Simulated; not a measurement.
# Ba2YO6Re, a composed functional: a self-consistent calculation at fixed positions

Program: an electronic-structure code (development build), plane waves with its own PAW datasets. The cell is strained, with displaced atoms. It was generated, and needn't be a real material.

## Input

Lengths are in Å, energies in eV and positions fractional. Keys for the starting density, mixing and convergence are left out.

```yaml
crystal:
  lattice:
    - [-0.241748, 4.232413, 4.318491]
    - [4.301763, -0.05202, 4.128763]
    - [4.286734, 4.027656, -0.036991]
  atoms:
    - { symbol: Ba, position: [0.219881, 0.232425, 0.284306] }
    - { symbol: Ba, position: [0.738737, 0.753713, 0.719315] }
    - { symbol: "Y", position: [0.425114, 0.526716, 0.506736] }
    - { symbol: O, position: [0.790895, 0.259101, 0.234301] }
    - { symbol: O, position: [0.221341, 0.747803, 0.224187] }
    - { symbol: O, position: [0.28102, 0.765767, 0.758942] }
    - { symbol: O, position: [0.775538, 0.236041, 0.757379] }
    - { symbol: O, position: [0.238835, 0.223954, 0.811913] }
    - { symbol: O, position: [0.7804, 0.704851, 0.234069] }
    - { symbol: Re, position: [0.002166, 0.018684, 0.98651] }
kpoints:
  mp_grid: { grid: [4, 4, 4], shift: [0.5, 0.0, 0.0] }
magnetization:
  spin_polarized: false
scf:
  occupations: { method: fermi_dirac, width: 0.0527 }
  lower_state_search: "off"
hamiltonian:
  pseudopotentials: { kind: paw }
  xc: { exchange: { rpbe: 0.55, rpw86: 0.45 }, correlation: pbesol }
basis:
  ecutwfc: 420
```

## Result

- Free energy: -30225.0076 eV per cell, -3022.5008 eV per atom (its zero depends on the PAW datasets)
- Energy extrapolated to zero smearing: -30224.9749 eV per cell
- Valence electrons: 82
- k-points at the start of the run: 32
- Spin: not polarised

Electrons near each atom are the smooth valence density's integral over a sphere (radii in Å: Ba 1.40, Y 1.40, O 0.95, Re 1.40). The spheres may overlap, only waves up to 11 Å⁻¹ are summed, and the values aren't ionic charges.

| Atom | Electrons |
|---|---|
| Ba 1 | 7.40 |
| Ba 2 | 7.37 |
| Y 3 | 9.24 |
| O 4 | 5.60 |
| O 5 | 5.81 |
| O 6 | 5.68 |
| O 7 | 5.69 |
| O 8 | 5.79 |
| O 9 | 5.59 |
| Re 10 | 14.08 |

Long-wave Fourier components of the smooth valence density, as its integral over the cell times exp(-iG·r), in electrons:

| h k l | d, Å | Re | Im |
|---|---|---|---|
| 1 0 0 | 5.170 | 8.96 | -3.75 |
| 0 1 0 | 4.875 | 4.39 | -0.03 |
| 0 0 1 | 4.848 | 5.58 | 0.89 |
| 1 1 1 | 4.804 | 6.10 | -2.20 |
| 0 1 1 | 4.405 | 16.7 | 0.33 |
| 1 1 0 | 4.236 | 16.6 | -5.44 |
| 1 0 1 | 4.149 | 16.8 | -2.56 |
| 1 0 -1 | 3.134 | 11.8 | 4.08 |
| 1 -1 0 | 3.112 | 10.6 | 4.04 |
| 2 1 1 | 3.016 | 9.32 | -0.04 |
| 1 2 1 | 2.979 | 11.5 | 3.13 |
| 1 1 2 | 2.936 | 10.3 | 2.15 |
| 0 1 -1 | 2.915 | 10.8 | -5.87 |
| 1 -1 -1 | 2.726 | 5.74 | -3.40 |

This state isn't known to be the ground state.
